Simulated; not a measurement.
# Sr2H2I2, PBE: a self-consistent calculation at fixed positions

Program: an electronic-structure code (development build), plane waves with its own PAW datasets. The cell is a known structure type with other elements put in, then strained and with its atoms displaced. It was generated, and needn't be a real material.

## Input

Lengths are in Å, energies in eV and positions fractional. Keys for the starting density, mixing and convergence are left out.

```yaml
crystal:
  lattice:
    - [4.083154, -0.074545, 0.054975]
    - [-0.074545, 4.073132, 0.011242]
    - [0.12074, 0.02469, 9.126485]
  atoms:
    - { symbol: Sr, position: [0.009997, 0.493734, 0.171696] }
    - { symbol: Sr, position: [0.500515, 0.988433, 0.841556] }
    - { symbol: H, position: [0.003581, 0.009439, 0.004554] }
    - { symbol: H, position: [0.50316, 0.502067, 0.001428] }
    - { symbol: I, position: [0.009733, 0.491706, 0.677589] }
    - { symbol: I, position: [0.481932, 0.996803, 0.321467] }
kpoints:
  mp_grid: { grid: [5, 5, 2], shift: [0.5, 0.5, 0.0] }
magnetization:
  spin_polarized: false
scf:
  occupations: { method: fermi_dirac }
  lower_state_search: "off"
hamiltonian:
  pseudopotentials: { kind: paw }
  xc: pbe
basis:
  ecutwfc: 420
```

## Result

- Free energy: -22152.6628 eV per cell, -3692.1105 eV per atom (its zero depends on the PAW datasets)
- Energy extrapolated to zero smearing: -22152.6628 eV per cell
- Valence electrons: 56
- k-points at the start of the run: 26
- Spin: not polarised

Electrons near each atom are the smooth valence density's integral over a sphere (radii in Å: Sr 1.40, H 0.66, I 1.40). The spheres may overlap, only waves up to 11 Å⁻¹ are summed, and the values aren't ionic charges.

| Atom | Electrons |
|---|---|
| Sr 1 | 8.06 |
| Sr 2 | 8.04 |
| H 3 | 0.64 |
| H 4 | 0.65 |
| I 5 | 15.19 |
| I 6 | 15.20 |

Long-wave Fourier components of the smooth valence density, as its integral over the cell times exp(-iG·r), in electrons:

| h k l | d, Å | Re | Im |
|---|---|---|---|
| 0 0 1 | 9.124 | -2.80 | -0.45 |
| 0 0 2 | 4.562 | -21.0 | 0.35 |
| 1 0 0 | 4.080 | 0.05 | -2.58 |
| 0 1 0 | 4.071 | 0.00 | -0.24 |
| 1 0 1 | 3.762 | -1.42 | 12.3 |
| 0 1 1 | 3.726 | 0.69 | -11.4 |
| 0 1 -1 | 3.709 | 0.23 | 11.9 |
| 1 0 -1 | 3.688 | 0.40 | -10.7 |
| 1 0 2 | 3.083 | -0.47 | -23.3 |
| 0 1 2 | 3.047 | -0.47 | 24.5 |
| 0 0 3 | 3.041 | 12.2 | 1.27 |
| 0 1 -2 | 3.028 | 1.63 | -24.1 |
| 1 0 -2 | 3.001 | -0.76 | 25.3 |
| 1 -1 0 | 2.936 | -27.1 | 1.02 |

This state isn't known to be the ground state.
